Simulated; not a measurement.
# Na2Bi2Br12Cs4, r2SCAN: a self-consistent calculation at fixed positions

Program: an electronic-structure code (development build), plane waves with its own PAW datasets. The cell is a crystal's, with a point defect. It was generated, and needn't be a real material.

## Input

Lengths are in Å, energies in eV and positions fractional. Keys for the starting density, mixing and convergence are left out.

```yaml
crystal:
  lattice:
    - [-11.119096, 5.403827, 5.549199]
    - [5.498946, -0.036995, 5.46499]
    - [5.543728, 5.453964, -0.081777]
  atoms:
    - { symbol: Na, position: [0.002086, 0.992667, 0.00779] }
    - { symbol: Na, position: [0.493804, 0.493875, 0.503875] }
    - { symbol: Bi, position: [0.245215, 0.759779, 0.744962] }
    - { symbol: Br, position: [0.752717, 0.283459, 0.227626] }
    - { symbol: Cs, position: [0.138379, 0.37841, 0.35926] }
    - { symbol: Cs, position: [0.634833, 0.875114, 0.900429] }
    - { symbol: Cs, position: [0.378598, 0.131969, 0.123395] }
    - { symbol: Cs, position: [0.872688, 0.628979, 0.603552] }
    - { symbol: Br, position: [0.381565, 0.632096, 0.623189] }
    - { symbol: Br, position: [0.872268, 0.135589, 0.1395] }
    - { symbol: Br, position: [0.127432, 0.886487, 0.364362] }
    - { symbol: Bi, position: [0.630167, 0.390459, 0.865746] }
    - { symbol: Br, position: [0.116112, 0.871333, 0.841743] }
    - { symbol: Br, position: [0.625238, 0.363194, 0.357822] }
    - { symbol: Br, position: [0.377859, 0.625827, 0.116326] }
    - { symbol: Br, position: [0.87112, 0.130074, 0.619851] }
    - { symbol: Br, position: [0.122117, 0.377888, 0.865957] }
    - { symbol: Br, position: [0.62995, 0.851104, 0.390593] }
    - { symbol: Br, position: [0.370505, 0.118613, 0.625689] }
    - { symbol: Br, position: [0.888438, 0.641721, 0.118479] }
kpoints:
  mp_grid: { grid: [2, 3, 3], shift: [0.0, 0.5, 0.0] }
magnetization:
  spin_polarized: false
scf:
  occupations: { method: fermi_dirac }
  lower_state_search: "off"
hamiltonian:
  pseudopotentials: { kind: paw }
  xc: r2scan
basis:
  ecutwfc: 500
```

## Result

- Free energy: -84079.5114 eV per cell, -4203.9756 eV per atom (its zero depends on the PAW datasets)
- Energy extrapolated to zero smearing: -84079.4123 eV per cell
- Valence electrons: 168
- k-points at the start of the run: 10
- Spin: not polarised

Electrons near each atom are the smooth valence density's integral over a sphere (radii in Å: Na 1.40, Bi 1.40, Br 1.40, Cs 1.40). The spheres may overlap, only waves up to 11 Å⁻¹ are summed, and the values aren't ionic charges.

| Atom | Electrons |
|---|---|
| Na 1 | 8.43 |
| Na 2 | 8.45 |
| Bi 3 | 12.73 |
| Br 4 | 6.01 |
| Cs 5 | 6.68 |
| Cs 6 | 6.68 |
| Cs 7 | 6.67 |
| Cs 8 | 6.68 |
| Br 9 | 6.14 |
| Br 10 | 6.04 |
| Br 11 | 6.17 |
| Bi 12 | 12.78 |
| Br 13 | 6.17 |
| Br 14 | 6.05 |
| Br 15 | 6.16 |
| Br 16 | 6.10 |
| Br 17 | 6.14 |
| Br 18 | 6.07 |
| Br 19 | 6.17 |
| Br 20 | 6.13 |

Long-wave Fourier components of the smooth valence density, as its integral over the cell times exp(-iG·r), in electrons:

| h k l | d, Å | Re | Im |
|---|---|---|---|
| 1 0 0 | 12.694 | -4.31 | -1.84 |
| 0 1 0 | 6.637 | -6.13 | 3.87 |
| 1 -1 -1 | 6.633 | -6.35 | 3.09 |
| 0 0 1 | 6.626 | 4.26 | 10.9 |
| 1 0 -1 | 6.415 | -2.20 | 8.30 |
| 2 0 0 | 6.347 | -3.27 | -6.70 |
| 1 -1 0 | 6.346 | 0.67 | -9.29 |
| 0 1 1 | 6.289 | -4.25 | -6.18 |
| 2 -1 -1 | 5.540 | 37.0 | 2.57 |
| 1 1 0 | 5.506 | 36.2 | -1.24 |
| 1 0 1 | 5.450 | 23.2 | 1.36 |
| 2 0 -1 | 5.114 | -4.73 | 1.19 |
| 2 -1 0 | 5.040 | 2.66 | 9.36 |
| 1 1 1 | 4.984 | 4.66 | 12.5 |

This state isn't known to be the ground state.
